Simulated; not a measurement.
# Pd3Li6Sb3, a composed functional: a self-consistent calculation at fixed positions

Program: an electronic-structure code (development build), plane waves with its own PAW datasets. The cell is a slab in vacuum. It was generated, and needn't be a real material.

## Input

Lengths are in Å, energies in eV and positions fractional. Keys for the starting density, mixing and convergence are left out.

```yaml
crystal:
  lattice:
    - [6.276689, 0.0, 0.0]
    - [-0.008923, 4.429837, 0.0]
    - [0.0, 0.0, 19.878255]
  atoms:
    - { symbol: Pd, position: [0.001726, 0.819705, 0.048223], spin: 1.0 }
    - { symbol: Pd, position: [0.509719, 0.275036, 0.168277], spin: 1.0 }
    - { symbol: Pd, position: [0.046081, 0.76217, 0.2654], spin: 1.0 }
    - { symbol: Li, position: [0.801831, 0.310668, 0.055287] }
    - { symbol: Li, position: [0.234088, 0.742375, 0.170187] }
    - { symbol: Li, position: [0.730994, 0.253441, 0.27495] }
    - { symbol: Sb, position: [0.281211, 0.192069, 0.061939] }
    - { symbol: Sb, position: [0.744118, 0.752702, 0.158768] }
    - { symbol: Sb, position: [0.254629, 0.216817, 0.288249] }
    - { symbol: Li, position: [0.509789, 0.712267, 0.061289] }
    - { symbol: Li, position: [0.983296, 0.24222, 0.17081] }
    - { symbol: Li, position: [0.480122, 0.70831, 0.281439] }
kpoints:
  mp_grid: { grid: [3, 4, 1], shift: [0.5, 0.5, 0.0] }
magnetization:
  spin_polarized: true
scf:
  occupations: { method: fermi_dirac }
hamiltonian:
  pseudopotentials: { kind: paw }
  xc: { exchange: r2scan, correlation: pbesol }
basis:
  ecutwfc: 500
```

## Result

- Free energy: -41743.9692 eV per cell, -3478.6641 eV per atom (its zero depends on the PAW datasets)
- Energy extrapolated to zero smearing: -41743.8720 eV per cell
- Valence electrons: 117
- k-points at the start of the run: 6
- Spin: collinear, with every site's spin moment under 0.01 μB

Electrons near each atom are the smooth valence density's integral over a sphere (radii in Å: Pd 1.40, Li 1.40, Sb 1.40). The spheres may overlap, only waves up to 11 Å⁻¹ are summed, and the values aren't ionic charges.

| Atom | Electrons |
|---|---|
| Pd 1 | 17.37 |
| Pd 2 | 17.49 |
| Pd 3 | 17.44 |
| Li 4 | 2.75 |
| Li 5 | 3.05 |
| Li 6 | 2.62 |
| Sb 7 | 13.30 |
| Sb 8 | 13.31 |
| Sb 9 | 13.26 |
| Li 10 | 2.95 |
| Li 11 | 2.89 |
| Li 12 | 2.77 |

Long-wave Fourier components of the smooth valence density, as its integral over the cell times exp(-iG·r), in electrons:

| h k l | d, Å | Re | Im |
|---|---|---|---|
| 0 0 1 | 19.878 | 49.5 | -84.0 |
| 0 0 2 | 9.939 | -24.1 | -44.1 |
| 0 0 3 | 6.626 | -1.14 | -0.71 |
| 1 0 0 | 6.277 | 10.5 | -14.5 |
| 1 0 1 | 5.985 | -5.64 | -3.44 |
| 1 0 -1 | 5.985 | 13.1 | 3.57 |
| 1 0 2 | 5.307 | 14.2 | 9.22 |
| 1 0 -2 | 5.307 | -4.47 | -5.26 |
| 0 0 4 | 4.970 | 13.6 | -22.8 |
| 1 0 3 | 4.557 | 27.1 | -19.2 |
| 1 0 -3 | 4.557 | 18.6 | -25.0 |
| 0 1 0 | 4.430 | 9.78 | 2.87 |
| 0 1 1 | 4.324 | 7.40 | -0.79 |
| 0 1 -1 | 4.324 | 6.28 | 6.94 |

This state isn't known to be the ground state.
